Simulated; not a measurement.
# F6Rb2Th, a composed functional: a self-consistent calculation at fixed positions

Program: an electronic-structure code (development build), plane waves with its own PAW datasets. The cell is strained, with displaced atoms. It was generated, and needn't be a real material.

## Input

Lengths are in Å, energies in eV and positions fractional. Keys for the starting density, mixing and convergence are left out.

```yaml
crystal:
  lattice:
    - [3.562731, 6.03655, 0.031628]
    - [-3.513972, 6.008399, -0.115849]
    - [0.082458, -0.027187, 3.904579]
  atoms:
    - { symbol: F, position: [0.197883, 0.800716, 0.540643] }
    - { symbol: F, position: [0.824489, 0.004962, 0.526309] }
    - { symbol: F, position: [0.0426, 0.164373, 0.423883] }
    - { symbol: Rb, position: [0.374824, 0.325278, 0.46589] }
    - { symbol: Rb, position: [0.719727, 0.622551, 0.530014] }
    - { symbol: F, position: [0.62018, 0.31727, 0.055484] }
    - { symbol: F, position: [0.346716, 0.038402, 0.988162] }
    - { symbol: F, position: [0.995338, 0.657052, 0.027771] }
    - { symbol: Th, position: [0.008008, 0.983906, 0.956842] }
kpoints:
  mp_grid: { grid: [3, 3, 5], shift: [0.5, 0.5, 0.0] }
magnetization:
  spin_polarized: false
scf:
  occupations: { method: gaussian, width: 0.2831 }
  lower_state_search: "off"
hamiltonian:
  pseudopotentials: { kind: paw }
  xc: { exchange: r2scan, correlation: pbesol }
basis:
  ecutwfc: 500
```

## Result

- Free energy: -24712.4551 eV per cell, -2745.8283 eV per atom (its zero depends on the PAW datasets)
- Energy extrapolated to zero smearing: -24712.4551 eV per cell
- Valence electrons: 72
- k-points at the start of the run: 23
- Spin: not polarised

Electrons near each atom are the smooth valence density's integral over a sphere (radii in Å: F 0.96, Rb 1.40, Th 1.40). The spheres may overlap, only waves up to 11 Å⁻¹ are summed, and the values aren't ionic charges.

| Atom | Electrons |
|---|---|
| F 1 | 6.86 |
| F 2 | 6.86 |
| F 3 | 6.81 |
| Rb 4 | 7.53 |
| Rb 5 | 7.46 |
| F 6 | 6.75 |
| F 7 | 6.72 |
| F 8 | 6.75 |
| Th 9 | 8.64 |

Long-wave Fourier components of the smooth valence density, as its integral over the cell times exp(-iG·r), in electrons:

| h k l | d, Å | Re | Im |
|---|---|---|---|
| 1 0 0 | 6.121 | 11.7 | -1.46 |
| 0 1 0 | 6.076 | 12.5 | -2.43 |
| 1 1 0 | 6.022 | 11.3 | 4.41 |
| 0 0 1 | 3.902 | -4.66 | -1.60 |
| 1 -1 0 | 3.536 | 8.76 | -15.8 |
| 2 1 0 | 3.504 | 2.81 | 2.21 |
| 1 2 0 | 3.479 | 7.63 | -6.93 |
| 0 1 -1 | 3.350 | 6.31 | -3.93 |
| 1 0 1 | 3.334 | -2.32 | -0.53 |
| 1 1 -1 | 3.296 | -4.07 | 1.91 |
| 1 1 1 | 3.253 | -4.15 | 3.19 |
| 1 0 -1 | 3.248 | -2.73 | -0.92 |
| 0 1 1 | 3.220 | -6.41 | 1.84 |
| 2 0 0 | 3.061 | 1.09 | 0.55 |

This state isn't known to be the ground state.
